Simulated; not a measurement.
# Si4Mg, PBE: a self-consistent calculation at fixed positions

Program: an electronic-structure code (development build), plane waves with its own PAW datasets. The cell is a known structure type with other elements put in, then strained and with its atoms displaced. It was generated, and needn't be a real material.

## Input

Lengths are in Å, energies in eV and positions fractional. Keys for the starting density, mixing and convergence are left out.

```yaml
crystal:
  lattice:
    - [1.52635, 3.515053, 3.281526]
    - [1.521913, -3.49478, 3.261671]
    - [2.074644, -0.007862, -3.260868]
  atoms:
    - { symbol: Si, position: [0.512031, 0.82413, 0.19688] }
    - { symbol: Si, position: [0.116507, 0.449172, 0.805615] }
    - { symbol: Si, position: [0.413215, 0.182251, 0.898336] }
    - { symbol: Si, position: [0.81983, 0.556982, 0.198934] }
    - { symbol: Mg, position: [0.984799, 0.995046, 0.978975] }
kpoints:
  mp_grid: { grid: [4, 4, 6], shift: [0.5, 0.5, 0.5] }
magnetization:
  spin_polarized: false
scf:
  occupations: { method: cold, width: 0.061 }
  lower_state_search: "off"
hamiltonian:
  pseudopotentials: { kind: paw }
  xc: pbe
basis:
  ecutwfc: 420
```

## Result

- Free energy: -4463.6334 eV per cell, -892.7267 eV per atom (its zero depends on the PAW datasets)
- Energy extrapolated to zero smearing: -4463.6325 eV per cell
- Valence electrons: 26
- k-points at the start of the run: 48
- Spin: not polarised

Electrons near each atom are the smooth valence density's integral over a sphere (radii in Å: Si 1.40, Mg 1.40). The spheres may overlap, only waves up to 11 Å⁻¹ are summed, and the values aren't ionic charges.

| Atom | Electrons |
|---|---|
| Si 1 | 3.77 |
| Si 2 | 3.90 |
| Si 3 | 3.78 |
| Si 4 | 3.83 |
| Mg 5 | 9.15 |

Long-wave Fourier components of the smooth valence density, as its integral over the cell times exp(-iG·r), in electrons:

| h k l | d, Å | Re | Im |
|---|---|---|---|
| 1 0 0 | 4.604 | 6.63 | 0.27 |
| 0 1 0 | 4.585 | 5.87 | 0.32 |
| 1 -1 0 | 3.505 | 6.29 | 0.17 |
| 1 0 -1 | 3.390 | 3.72 | -1.91 |
| 0 1 -1 | 3.379 | 4.19 | -1.15 |
| 1 1 -1 | 3.267 | 8.46 | 0.31 |
| 0 0 1 | 3.258 | 9.74 | 0.51 |
| 1 1 0 | 3.042 | 3.68 | 0.22 |
| 2 0 -1 | 2.397 | 6.09 | 0.55 |
| 1 -1 -1 | 2.388 | 6.39 | -0.65 |
| 1 -1 1 | 2.385 | 5.98 | 1.07 |
| 0 2 -1 | 2.383 | 6.25 | -0.66 |
| 2 0 0 | 2.302 | 6.21 | 1.26 |
| 0 2 0 | 2.293 | 6.12 | 0.38 |

This state isn't known to be the ground state.
